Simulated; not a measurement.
# Nd2Pd2P2, PBE +U: a self-consistent calculation at fixed positions

Program: an electronic-structure code (development build), plane waves with its own PAW datasets. The cell matches entry 8103183 of the Crystallography Open Database, at 1.036 times its volume per atom.

## Input

Lengths are in Å, energies in eV and positions fractional. Keys for the starting density, mixing and convergence are left out.

```yaml
crystal:
  lattice:
    - [2.128279, 3.686285, 0.0]
    - [-2.128279, 3.686285, 0.0]
    - [0.0, 0.0, 7.744993]
  atoms:
    - { symbol: Nd, position: [0.0, 0.0, 0.5] }
    - { symbol: Nd, position: [0.0, 0.0, 0.0] }
    - { symbol: Pd, position: [0.6667, 0.6666, 0.75] }
    - { symbol: Pd, position: [0.3334, 0.3333, 0.25] }
    - { symbol: P, position: [0.3333, 0.3334, 0.75] }
    - { symbol: P, position: [0.6666, 0.6667, 0.25] }
kpoints:
  mp_grid: { grid: [5, 5, 3], shift: [0.0, 0.0, 0.5] }
magnetization:
  spin_polarized: false
scf:
  occupations: { method: fermi_dirac }
hamiltonian:
  pseudopotentials: { kind: paw }
  xc: pbe
  hubbard:
    projectors: all-electron-ortho-atomic
    sites: [{ species: P, l: p, u_eff: 3.19 }]
total_charge: -2
basis:
  ecutwfc: 420
```

## Result

- Free energy: -30090.0710 eV per cell, -5015.0118 eV per atom (its zero depends on the PAW datasets)
- Energy extrapolated to zero smearing: -30089.4496 eV per cell
- Valence electrons: 76
- k-points at the start of the run: 18
- Spin: not polarised

Electrons near each atom are the smooth valence density's integral over a sphere (radii in Å: Nd 1.40, Pd 1.40, P 1.39). The spheres may overlap, only waves up to 11 Å⁻¹ are summed, and the values aren't ionic charges.

| Atom | Electrons |
|---|---|
| Nd 1 | 11.73 |
| Nd 2 | 11.73 |
| Pd 3 | 17.65 |
| Pd 4 | 17.65 |
| P 5 | 4.92 |
| P 6 | 4.92 |

Eigenvalues of the Hubbard occupation matrices (for one spin):

- P 5 3p: 0.71 0.71 0.74
- P 6 3p: 0.71 0.71 0.74

Long-wave Fourier components of the smooth valence density, as its integral over the cell times exp(-iG·r), in electrons:

| h k l | d, Å | Re | Im |
|---|---|---|---|
| 0 0 2 | 3.873 | -15.8 | 0.00 |
| 0 1 0 | 3.686 | 0.35 | 0.00 |
| 1 0 0 | 3.686 | 0.35 | 0.00 |
| 1 1 0 | 3.686 | 0.36 | 0.00 |
| 0 1 1 | 3.329 | -17.9 | -0.01 |
| 0 1 -1 | 3.329 | 17.9 | 0.01 |
| 1 0 1 | 3.329 | -17.9 | 0.01 |
| 1 0 -1 | 3.329 | 17.9 | -0.01 |
| 1 1 1 | 3.329 | 17.9 | 0.00 |
| 1 1 -1 | 3.329 | -17.9 | 0.00 |
| 0 1 2 | 2.670 | 23.0 | 0.00 |
| 0 1 -2 | 2.670 | 23.0 | 0.00 |
| 1 0 2 | 2.670 | 23.0 | 0.00 |
| 1 0 -2 | 2.670 | 23.0 | 0.00 |

This state isn't known to be the ground state.
